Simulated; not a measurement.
# NaBeH3, a composed functional: a self-consistent calculation at fixed positions

Program: an electronic-structure code (development build), plane waves with its own PAW datasets. The cell matches entry 4343940 of the Crystallography Open Database, at 1.003 times its volume per atom.

## Input

Lengths are in Å, energies in eV and positions fractional. Keys for the starting density, mixing and convergence are left out.

```yaml
crystal:
  lattice:
    - [3.269102, 0.0, 0.0]
    - [0.0, 3.269102, 0.0]
    - [0.0, 0.0, 3.269102]
  atoms:
    - { symbol: Na, position: [0.5, 0.5, 0.5] }
    - { symbol: Be, position: [0.0, 0.0, 0.0] }
    - { symbol: H, position: [0.0, 0.0, 0.5] }
    - { symbol: H, position: [0.5, 0.0, 0.0] }
    - { symbol: H, position: [0.0, 0.5, 0.0] }
kpoints:
  mp_grid: { grid: [6, 6, 6], shift: [0.0, 0.0, 0.0] }
magnetization:
  spin_polarized: false
scf:
  occupations: { method: fermi_dirac }
  lower_state_search: "off"
hamiltonian:
  pseudopotentials: { kind: paw }
  xc:
    exchange: { pbe: { weight: 1.0, kappa: 1.293, mu: 0.1724 } }
    correlation: lda
basis:
  ecutwfc: 420
```

## Result

- Free energy: -1637.9930 eV per cell, -327.5986 eV per atom (its zero depends on the PAW datasets)
- Energy extrapolated to zero smearing: -1637.9930 eV per cell
- Valence electrons: 14
- k-points at the start of the run: 20
- Spin: not polarised

Electrons near each atom are the smooth valence density's integral over a sphere (radii in Å: Na 1.40, Be 1.31, H 0.66). The spheres may overlap, only waves up to 11 Å⁻¹ are summed, and the values aren't ionic charges.

| Atom | Electrons |
|---|---|
| Na 1 | 8.45 |
| Be 2 | 2.21 |
| H 3 | 0.75 |
| H 4 | 0.75 |
| H 5 | 0.75 |

Long-wave Fourier components of the smooth valence density, as its integral over the cell times exp(-iG·r), in electrons:

| h k l | d, Å | Re | Im |
|---|---|---|---|
| 0 0 1 | 3.269 | -5.41 | 0.00 |
| 0 1 0 | 3.269 | -5.41 | 0.00 |
| 1 0 0 | 3.269 | -5.41 | 0.00 |
| 0 1 1 | 2.312 | 5.41 | 0.00 |
| 0 1 -1 | 2.312 | 5.41 | 0.00 |
| 1 0 1 | 2.312 | 5.41 | 0.00 |
| 1 0 -1 | 2.312 | 5.41 | 0.00 |
| 1 1 0 | 2.312 | 5.41 | 0.00 |
| 1 -1 0 | 2.312 | 5.41 | 0.00 |
| 1 1 1 | 1.887 | -6.54 | 0.00 |
| 1 1 -1 | 1.887 | -6.54 | 0.00 |
| 1 -1 1 | 1.887 | -6.54 | 0.00 |
| 1 -1 -1 | 1.887 | -6.54 | 0.00 |
| 0 0 2 | 1.635 | 5.50 | 0.00 |

This state isn't known to be the ground state.
